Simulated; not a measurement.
# NbCrF6, PBE: a self-consistent calculation at fixed positions

Program: an electronic-structure code (development build), plane waves with its own PAW datasets. The cell is strained, with displaced atoms. It was generated, and needn't be a real material.

## Input

Lengths are in Å, energies in eV and positions fractional. Keys for the starting density, mixing and convergence are left out.

```yaml
crystal:
  lattice:
    - [0.00656, 5.642491, -0.002286]
    - [5.63996, 0.00656, -0.001489]
    - [2.824396, 2.826269, -4.305841]
  atoms:
    - { symbol: Nb, position: [0.994269, 0.996082, 0.01935], spin: 1, spin_axis: [0.36579, 0.74552, -0.55714] }
    - { symbol: Cr, position: [0.492897, 0.485688, 0.015915], spin: 3, spin_axis: [-0.54799, 0.02152, 0.8362] }
    - { symbol: F, position: [0.226547, 0.214914, 0.005508] }
    - { symbol: F, position: [0.23211, 0.726429, 0.026915] }
    - { symbol: F, position: [0.750001, 0.76153, 0.015825] }
    - { symbol: F, position: [0.764387, 0.251791, 0.997422] }
    - { symbol: F, position: [0.219148, 0.234592, 0.56582] }
    - { symbol: F, position: [0.800309, 0.826251, 0.40754] }
kpoints:
  mp_grid: { grid: [4, 4, 4], shift: [0.0, 0.0, 0.5] }
magnetization:
  noncollinear: true
  spin_orbit: false
scf:
  occupations: { method: fermi_dirac, width: 0.1306 }
hamiltonian:
  pseudopotentials: { kind: paw }
  xc: pbe
basis:
  ecutwfc: 420
```

## Result

- Free energy: -12783.2329 eV per cell, -1597.9041 eV per atom (its zero depends on the PAW datasets)
- Energy extrapolated to zero smearing: -12783.1306 eV per cell
- Valence electrons: 69
- k-points at the start of the run: 32
- Spin: spinor wavefunctions
- Total spin moment of the cell: about (-2.1, 0.1, 3.2) μB

Electrons near each atom are the smooth valence density's integral over a sphere (radii in Å: Nb 1.40, Cr 1.40, F 0.96). The spheres may overlap, only waves up to 11 Å⁻¹ are summed, and the values aren't ionic charges. The spin moments are the program's own, under a smooth weight round each atom that overlaps its neighbours', so an atom can show some of a neighbour's spin and they needn't add up to the total.

| Atom | Electrons | Spin moment (x, y, z), μB |
|---|---|---|
| Nb 1 | 13.26 | 0.15, 0.00, -0.23 |
| Cr 2 | 13.11 | -1.96, 0.04, 2.98 |
| F 3 | 6.87 | -0.01, 0.00, 0.02 |
| F 4 | 6.75 | -0.07, 0.00, 0.11 |
| F 5 | 6.77 | -0.04, 0.00, 0.06 |
| F 6 | 6.78 | -0.06, 0.00, 0.10 |
| F 7 | 6.74 | -0.04, 0.00, 0.05 |
| F 8 | 6.90 | -0.01, 0.00, 0.01 |

Long-wave Fourier components of the smooth valence density, as its integral over the cell times exp(-iG·r), in electrons:

| h k l | d, Å | Re | Im |
|---|---|---|---|
| 1 0 1 | 4.721 | 2.36 | 0.04 |
| 0 1 1 | 4.719 | 2.90 | -0.90 |
| 1 0 0 | 4.717 | 3.30 | -0.34 |
| 0 1 0 | 4.716 | 2.27 | -1.45 |
| 0 0 1 | 4.304 | 33.8 | -4.86 |
| 1 1 1 | 3.994 | 31.7 | -3.12 |
| 1 -1 0 | 3.984 | 31.3 | 1.91 |
| 1 1 2 | 2.929 | 6.38 | -1.88 |
| 1 1 0 | 2.926 | 6.87 | 3.22 |
| 1 -1 1 | 2.924 | 6.58 | -3.30 |
| 1 -1 -1 | 2.924 | 6.02 | 1.42 |
| 2 0 1 | 2.821 | 4.99 | -1.08 |
| 0 2 1 | 2.820 | 4.81 | -4.28 |
| 1 0 2 | 2.558 | -8.98 | -0.60 |

This state isn't known to be the ground state.
